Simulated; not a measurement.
# PdH3Sm, PBE +U: a self-consistent calculation at fixed positions

Program: an electronic-structure code (development build), plane waves with its own PAW datasets. The cell is a known structure type with other elements put in, at an estimated volume. It was generated, and needn't be a real material.

## Input

Lengths are in Å, energies in eV and positions fractional. Keys for the starting density, mixing and convergence are left out.

```yaml
crystal:
  lattice:
    - [3.7657343, 0.0, 0.0]
    - [0.0, 3.7657343, 0.0]
    - [0.0, 0.0, 3.7657343]
  atoms:
    - { symbol: Pd, position: [0.0, 0.0, 0.0], spin: 1.0 }
    - { symbol: H, position: [0.5, 0.0, 0.0], spin: 0.0 }
    - { symbol: H, position: [0.0, 0.5, 0.0], spin: 0.0 }
    - { symbol: H, position: [0.0, 0.0, 0.5], spin: 0.0 }
    - { symbol: Sm, position: [0.5, 0.5, 0.5], spin: -5.0 }
kpoints:
  mp_grid: { grid: [5, 5, 5], shift: [0.5, 0.5, 0.5] }
magnetization:
  spin_polarized: true
scf:
  occupations: { method: methfessel_paxton, width: 0.0205 }
hamiltonian:
  pseudopotentials: { kind: paw }
  xc: pbe
  hubbard:
    projectors: all-electron-ortho-atomic
    sites:
      - { species: Pd, l: d, u_eff: 0.76 }
      - { species: Sm, l: f, u_eff: 6.98 }
basis:
  ecutwfc: 420
```

## Result

- Free energy: -15266.7366 eV per cell, -3053.3473 eV per atom (its zero depends on the PAW datasets)
- Energy extrapolated to zero smearing: -15266.7366 eV per cell
- Valence electrons: 37
- k-points at the start of the run: 63 (the crystal's symmetry wasn't imposed)
- Spin: collinear
- Total spin moment of the cell: about -6.2 μB

Electrons near each atom are the smooth valence density's integral over a sphere (radii in Å: Pd 1.40, H 0.66, Sm 1.40). The spheres may overlap, only waves up to 11 Å⁻¹ are summed, and the values aren't ionic charges. The spin moments are the program's own, from other spheres that don't overlap.

| Atom | Electrons | Spin moment, μB |
|---|---|---|
| Pd 1 | 17.56 | -0.04 |
| H 2 | 0.65 | 0.00 |
| H 3 | 0.65 | 0.00 |
| H 4 | 0.65 | 0.00 |
| Sm 5 | 13.86 | -5.79 |

Long-wave Fourier components of the smooth valence density, as its integral over the cell times exp(-iG·r), in electrons:

| h k l | d, Å | Re | Im |
|---|---|---|---|
| 0 0 1 | 3.766 | 3.72 | 0.00 |
| 0 1 0 | 3.766 | 3.72 | 0.00 |
| 1 0 0 | 3.766 | 3.72 | 0.00 |
| 0 1 1 | 2.663 | 17.7 | 0.00 |
| 0 1 -1 | 2.663 | 17.7 | 0.00 |
| 1 0 1 | 2.663 | 17.7 | 0.00 |
| 1 0 -1 | 2.663 | 17.7 | 0.00 |
| 1 1 0 | 2.663 | 17.7 | 0.00 |
| 1 -1 0 | 2.663 | 17.7 | 0.00 |
| 1 1 1 | 2.174 | 0.73 | 0.00 |
| 1 1 -1 | 2.174 | 0.73 | 0.00 |
| 1 -1 1 | 2.174 | 0.73 | 0.00 |
| 1 -1 -1 | 2.174 | 0.73 | 0.00 |
| 0 0 2 | 1.883 | 12.6 | 0.00 |

This state isn't known to be the ground state. An open f shell has many self-consistent states, and a run often ends in a higher one.
